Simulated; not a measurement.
# Mn2P2Li2, a composed functional: a self-consistent calculation at fixed positions

Program: an electronic-structure code (development build), plane waves with its own PAW datasets. The cell matches entry 1534138 of the Crystallography Open Database, at 1.013 times its volume per atom.

## Input

Lengths are in Å, energies in eV and positions fractional. Keys for the starting density, mixing and convergence are left out.

```yaml
crystal:
  lattice:
    - [4.150261, 0.0, 0.0]
    - [0.0, 4.150261, 0.0]
    - [0.0, 0.0, 5.981879]
  atoms:
    - { symbol: Mn, position: [0.0, 0.0, 0.0] }
    - { symbol: Mn, position: [0.5, 0.5, 0.0] }
    - { symbol: P, position: [0.0, 0.5, 0.7638] }
    - { symbol: P, position: [0.5, 0.0, 0.2362] }
    - { symbol: Li, position: [0.0, 0.0, 0.5] }
    - { symbol: Li, position: [0.5, 0.5, 0.5] }
kpoints:
  mp_grid: { grid: [4, 4, 3], shift: [0.5, 0.5, 0.5] }
magnetization:
  spin_polarized: false
scf:
  occupations: { method: fermi_dirac }
  lower_state_search: "off"
hamiltonian:
  pseudopotentials: { kind: paw }
  xc: { exchange: slater, correlation: pbe }
basis:
  ecutwfc: 420
```

## Result

- Free energy: -9448.5356 eV per cell, -1574.7559 eV per atom (its zero depends on the PAW datasets)
- Energy extrapolated to zero smearing: -9448.3956 eV per cell
- Valence electrons: 46
- k-points at the start of the run: 6
- Spin: not polarised

Electrons near each atom are the smooth valence density's integral over a sphere (radii in Å: Mn 1.40, P 1.39, Li 1.40). The spheres may overlap, only waves up to 11 Å⁻¹ are summed, and the values aren't ionic charges.

| Atom | Electrons |
|---|---|
| Mn 1 | 14.31 |
| Mn 2 | 14.31 |
| P 3 | 4.48 |
| P 4 | 4.48 |
| Li 5 | 2.76 |
| Li 6 | 2.76 |

Long-wave Fourier components of the smooth valence density, as its integral over the cell times exp(-iG·r), in electrons:

| h k l | d, Å | Re | Im |
|---|---|---|---|
| 0 0 1 | 5.982 | 22.7 | 0.00 |
| 0 1 1 | 3.410 | 0.00 | -4.37 |
| 0 1 -1 | 3.410 | 0.00 | 4.37 |
| 1 0 1 | 3.410 | 0.00 | 4.37 |
| 1 0 -1 | 3.410 | 0.00 | -4.37 |
| 0 0 2 | 2.991 | 20.8 | 0.00 |
| 1 1 0 | 2.935 | 20.7 | 0.00 |
| 1 -1 0 | 2.935 | 20.7 | 0.00 |
| 1 1 1 | 2.635 | 15.3 | 0.00 |
| 1 1 -1 | 2.635 | 15.3 | 0.00 |
| 1 -1 1 | 2.635 | 15.3 | 0.00 |
| 1 -1 -1 | 2.635 | 15.3 | 0.00 |
| 0 1 2 | 2.426 | 0.00 | -0.33 |
| 0 1 -2 | 2.426 | 0.00 | 0.33 |

This state isn't known to be the ground state.
